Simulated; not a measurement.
# AsSe4Na3, r2SCAN: a self-consistent calculation at fixed positions

Program: an electronic-structure code (development build), plane waves with its own PAW datasets. The cell is a known structure type with other elements put in, at an estimated volume. It was generated, and needn't be a real material.

## Input

Lengths are in Å, energies in eV and positions fractional. Keys for the starting density, mixing and convergence are left out.

```yaml
crystal:
  lattice:
    - [-3.708605, 3.708605, 3.708605]
    - [3.708605, -3.708605, 3.708605]
    - [3.708605, 3.708605, -3.708605]
  atoms:
    - { symbol: As, position: [0.0, 0.0, 0.0] }
    - { symbol: Se, position: [0.3804, 0.3804, 0.3804] }
    - { symbol: Se, position: [0.6196, 0.0, 0.0] }
    - { symbol: Se, position: [0.0, 0.0, 0.6196] }
    - { symbol: Se, position: [0.0, 0.6196, 0.0] }
    - { symbol: Na, position: [0.0, 0.5, 0.5] }
    - { symbol: Na, position: [0.5, 0.0, 0.5] }
    - { symbol: Na, position: [0.5, 0.5, 0.0] }
kpoints:
  mp_grid: { grid: [4, 4, 4], shift: [0.5, 0.5, 0.5] }
magnetization:
  spin_polarized: false
scf:
  occupations: { method: fermi_dirac }
  lower_state_search: "off"
hamiltonian:
  pseudopotentials: { kind: paw }
  xc: r2scan
basis:
  ecutwfc: 500
```

## Result

- Free energy: -31249.4541 eV per cell, -3906.1818 eV per atom (its zero depends on the PAW datasets)
- Energy extrapolated to zero smearing: -31249.4506 eV per cell
- Valence electrons: 106
- k-points at the start of the run: 6
- Spin: not polarised

Electrons near each atom are the smooth valence density's integral over a sphere (radii in Å: As 1.40, Se 1.40, Na 1.40). The spheres may overlap, only waves up to 11 Å⁻¹ are summed, and the values aren't ionic charges.

| Atom | Electrons |
|---|---|
| As 1 | 14.02 |
| Se 2 | 14.98 |
| Se 3 | 14.98 |
| Se 4 | 14.98 |
| Se 5 | 14.98 |
| Na 6 | 8.21 |
| Na 7 | 8.21 |
| Na 8 | 8.21 |

Long-wave Fourier components of the smooth valence density, as the integral over the cell of the density times exp(-iG·r), in electrons:

| h k l | d, Å | Re | Im |
|---|---|---|---|
| 0 0 1 | 5.245 | 12.4 | 0.00 |
| 0 1 0 | 5.245 | 12.4 | 0.00 |
| 0 1 -1 | 5.245 | 12.4 | 0.00 |
| 1 0 0 | 5.245 | 12.4 | 0.00 |
| 1 0 -1 | 5.245 | 12.4 | 0.00 |
| 1 -1 0 | 5.245 | 12.4 | 0.00 |
| 1 1 -1 | 3.709 | -3.28 | 0.00 |
| 1 -1 1 | 3.709 | -3.28 | 0.00 |
| 1 -1 -1 | 3.709 | -3.28 | 0.00 |
| 1 0 1 | 3.028 | -1.04 | 26.1 |
| 1 1 0 | 3.028 | -1.04 | 26.1 |
| 0 1 1 | 3.028 | -1.04 | 26.1 |
| 0 1 -2 | 3.028 | -1.04 | 26.1 |
| 0 2 -1 | 3.028 | -1.04 | -26.1 |

This state isn't known to be the ground state.
